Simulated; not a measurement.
# Cl6Ir2, PBE with spin-orbit coupling: a self-consistent calculation at fixed positions

Program: an electronic-structure code (development build), plane waves with its own PAW datasets. The cell is a known structure type with other elements put in, then strained and with its atoms displaced. It was generated, and needn't be a real material.

## Input

Lengths are in Å, energies in eV and positions fractional. Keys for the starting density, mixing and convergence are left out.

```yaml
crystal:
  lattice:
    - [2.882411, 5.059964, 0.10773]
    - [2.94445, -5.095802, -0.05059]
    - [1.887342, -0.099476, -5.456669]
  atoms:
    - { symbol: Cl, position: [0.238745, 0.245551, 0.744] }
    - { symbol: Cl, position: [0.769689, 0.776826, 0.214484] }
    - { symbol: Cl, position: [0.43312, 0.095125, 0.24642] }
    - { symbol: Cl, position: [0.900602, 0.569132, 0.754821] }
    - { symbol: Cl, position: [0.566769, 0.907257, 0.766994] }
    - { symbol: Cl, position: [0.079074, 0.433482, 0.206171] }
    - { symbol: Ir, position: [0.179201, 0.846667, 0.004961], spin: 1, spin_axis: [0.32683, -0.01723, -0.94493] }
    - { symbol: Ir, position: [0.824399, 0.160301, 0.011899], spin: 1, spin_axis: [0.32683, -0.01723, -0.94493] }
kpoints:
  mp_grid: { grid: [4, 4, 4], shift: [0.0, 0.0, 0.5] }
magnetization:
  noncollinear: true
  spin_orbit: true
scf:
  occupations: { method: fermi_dirac, width: 0.0298 }
hamiltonian:
  pseudopotentials: { kind: paw_fr }
  xc: pbe
basis:
  ecutwfc: 420
```

## Result

- Free energy: -30414.0981 eV per cell, -3801.7623 eV per atom (its zero depends on the PAW datasets)
- Energy extrapolated to zero smearing: -30414.0981 eV per cell
- Valence electrons: 76
- k-points at the start of the run: 64
- Spin: spinor wavefunctions, with every site's spin moment under 0.01 μB

Electrons near each atom are the smooth valence density's integral over a sphere (radii in Å: Cl 1.28, Ir 1.40). The spheres may overlap, only waves up to 11 Å⁻¹ are summed, and the values aren't ionic charges.

| Atom | Electrons |
|---|---|
| Cl 1 | 6.27 |
| Cl 2 | 6.47 |
| Cl 3 | 6.35 |
| Cl 4 | 6.26 |
| Cl 5 | 6.35 |
| Cl 6 | 6.55 |
| Ir 7 | 16.23 |
| Ir 8 | 16.41 |

Long-wave Fourier components of the smooth valence density, as its integral over the cell times exp(-iG·r), in electrons:

| h k l | d, Å | Re | Im |
|---|---|---|---|
| 0 0 1 | 5.473 | 31.8 | -1.12 |
| 1 -1 0 | 5.076 | -14.8 | -0.13 |
| 0 1 0 | 4.856 | 15.1 | -0.37 |
| 1 0 0 | 4.850 | 12.2 | 0.41 |
| 0 1 1 | 4.317 | 13.1 | -0.81 |
| 1 0 1 | 4.224 | 12.9 | -0.29 |
| 1 -1 -1 | 3.782 | -12.4 | -0.10 |
| 1 -1 1 | 3.664 | -11.7 | 2.13 |
| 1 0 -1 | 3.232 | 8.98 | 1.41 |
| 0 1 -1 | 3.196 | 11.2 | 1.74 |
| 1 -2 0 | 2.888 | -17.3 | -0.46 |
| 2 -1 0 | 2.884 | -17.6 | 0.02 |
| 1 1 1 | 2.858 | 20.0 | -1.63 |
| 1 -2 -1 | 2.785 | 0.26 | -1.59 |

This state isn't known to be the ground state.
